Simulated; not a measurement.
# Dy4H8, a composed functional: a self-consistent calculation at fixed positions

Program: an electronic-structure code (development build), plane waves with its own PAW datasets. The cell is disordered. It was generated, and needn't be a real material.

## Input

Lengths are in Å, energies in eV and positions fractional. Keys for the starting density, mixing and convergence are left out.

```yaml
crystal:
  lattice:
    - [5.365188, 0.74797, 0.201354]
    - [-0.43171, 5.448868, 0.928712]
    - [0.754525, -0.545462, 5.324951]
  atoms:
    - { symbol: Dy, position: [0.408757, 0.139182, 0.840045] }
    - { symbol: Dy, position: [0.068714, 0.661788, 0.808894] }
    - { symbol: Dy, position: [0.515522, 0.643003, 0.185515] }
    - { symbol: Dy, position: [0.006287, 0.306643, 0.344165] }
    - { symbol: H, position: [0.440414, 0.163332, 0.281305] }
    - { symbol: H, position: [0.815178, 0.904848, 0.515584] }
    - { symbol: H, position: [0.919427, 0.085797, 0.019889] }
    - { symbol: H, position: [0.825833, 0.06325, 0.676191] }
    - { symbol: H, position: [0.759407, 0.940945, 0.975869] }
    - { symbol: H, position: [0.686458, 0.77278, 0.684086] }
    - { symbol: H, position: [0.657095, 0.131987, 0.150369] }
    - { symbol: H, position: [0.424755, 0.316387, 0.44946] }
kpoints:
  mp_grid: { grid: [4, 3, 4], shift: [0.0, 0.5, 0.5] }
magnetization:
  spin_polarized: false
scf:
  occupations: { method: fermi_dirac }
  lower_state_search: "off"
hamiltonian:
  pseudopotentials: { kind: paw }
  xc: { exchange: { pbe: 0.24, rpw86: 0.76 }, correlation: pbesol }
basis:
  ecutwfc: 420
```

## Result

- Free energy: -42784.1519 eV per cell, -3565.3460 eV per atom (its zero depends on the PAW datasets)
- Energy extrapolated to zero smearing: -42782.8078 eV per cell
- Valence electrons: 88
- k-points at the start of the run: 24
- Spin: not polarised

Electrons near each atom are the smooth valence density's integral over a sphere (radii in Å: Dy 1.40, H 0.66). The spheres may overlap, only waves up to 11 Å⁻¹ are summed, and the values aren't ionic charges.

| Atom | Electrons |
|---|---|
| Dy 1 | 17.97 |
| Dy 2 | 17.96 |
| Dy 3 | 17.93 |
| Dy 4 | 17.96 |
| H 5 | 0.61 |
| H 6 | 0.58 |
| H 7 | 0.60 |
| H 8 | 0.64 |
| H 9 | 0.66 |
| H 10 | 0.61 |
| H 11 | 0.62 |
| H 12 | 0.68 |

Long-wave Fourier components of the smooth valence density, as the integral over the cell of the density times exp(-iG·r), in electrons:

| h k l | d, Å | Re | Im |
|---|---|---|---|
| 0 1 0 | 5.527 | -10.6 | -2.56 |
| 1 0 0 | 5.342 | 0.41 | -11.5 |
| 0 0 1 | 5.330 | 12.1 | 0.32 |
| 1 0 1 | 4.111 | -3.00 | -0.56 |
| 1 1 0 | 3.955 | -13.9 | -3.14 |
| 0 1 1 | 3.926 | -2.50 | 24.3 |
| 0 1 -1 | 3.753 | 7.34 | -3.05 |
| 1 -1 0 | 3.736 | -6.30 | 3.73 |
| 1 0 -1 | 3.506 | -25.3 | -8.96 |
| 1 1 1 | 3.430 | -37.5 | -5.98 |
| 1 -1 1 | 3.181 | 35.0 | -27.3 |
| 1 1 -1 | 2.971 | 32.5 | 22.0 |
| 1 -1 -1 | 2.951 | -33.4 | 3.53 |
| 0 2 0 | 2.764 | -19.2 | -26.8 |

This state isn't known to be the ground state. Spin polarisation was switched off, and a magnetic state may lie much lower.
